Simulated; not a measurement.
# Cu2Yb2As4, PBE: a self-consistent calculation at fixed positions

Program: an electronic-structure code (development build), plane waves with its own PAW datasets. The cell matches entry 1536173 of the Crystallography Open Database, at 1.001 times its volume per atom.

## Input

Lengths are in Å, energies in eV and positions fractional. Keys for the starting density, mixing and convergence are left out.

```yaml
crystal:
  lattice:
    - [3.843657, 0.0, 0.0]
    - [0.0, 3.843657, 0.0]
    - [0.0, 0.0, 9.747201]
  atoms:
    - { symbol: Cu, position: [0.75, 0.25, 0.5] }
    - { symbol: Cu, position: [0.25, 0.75, 0.5] }
    - { symbol: Yb, position: [0.25, 0.25, 0.23624] }
    - { symbol: Yb, position: [0.75, 0.75, 0.76376] }
    - { symbol: As, position: [0.75, 0.25, 0.0] }
    - { symbol: As, position: [0.25, 0.75, 0.0] }
    - { symbol: As, position: [0.75, 0.75, 0.33484] }
    - { symbol: As, position: [0.25, 0.25, 0.66516] }
kpoints:
  mp_grid: { grid: [5, 5, 2], shift: [0.5, 0.5, 0.0] }
magnetization:
  spin_polarized: false
scf:
  occupations: { method: fermi_dirac }
  lower_state_search: "off"
hamiltonian:
  pseudopotentials: { kind: paw }
  xc: pbe
basis:
  ecutwfc: 420
```

## Result

- Free energy: -60270.1467 eV per cell, -7533.7683 eV per atom (its zero depends on the PAW datasets)
- Energy extrapolated to zero smearing: -60270.0067 eV per cell
- Valence electrons: 146
- k-points at the start of the run: 12
- Spin: not polarised

Electrons near each atom are the smooth valence density's integral over a sphere (radii in Å: Cu 1.40, Yb 1.40, As 1.40). The spheres may overlap, only waves up to 11 Å⁻¹ are summed, and the values aren't ionic charges.

| Atom | Electrons |
|---|---|
| Cu 1 | 18.73 |
| Cu 2 | 18.73 |
| Yb 3 | 22.14 |
| Yb 4 | 22.14 |
| As 5 | 14.07 |
| As 6 | 14.07 |
| As 7 | 14.31 |
| As 8 | 14.31 |

Long-wave Fourier components of the smooth valence density, as its integral over the cell times exp(-iG·r), in electrons:

| h k l | d, Å | Re | Im |
|---|---|---|---|
| 0 0 1 | 9.747 | -18.8 | 0.00 |
| 0 0 2 | 4.874 | 6.96 | 0.00 |
| 0 1 1 | 3.576 | -16.6 | 0.00 |
| 0 1 -1 | 3.576 | 16.6 | 0.00 |
| 1 0 1 | 3.576 | -16.6 | 0.00 |
| 1 0 -1 | 3.576 | 16.6 | 0.00 |
| 0 0 3 | 3.249 | 3.20 | 0.00 |
| 0 1 2 | 3.018 | -23.4 | 0.00 |
| 0 1 -2 | 3.018 | 23.4 | 0.00 |
| 1 0 2 | 3.018 | -23.4 | 0.00 |
| 1 0 -2 | 3.018 | 23.4 | 0.00 |
| 1 1 0 | 2.718 | -2.99 | 0.00 |
| 1 -1 0 | 2.718 | 2.99 | 0.00 |
| 1 1 1 | 2.618 | -2.25 | 0.00 |

This state isn't known to be the ground state.
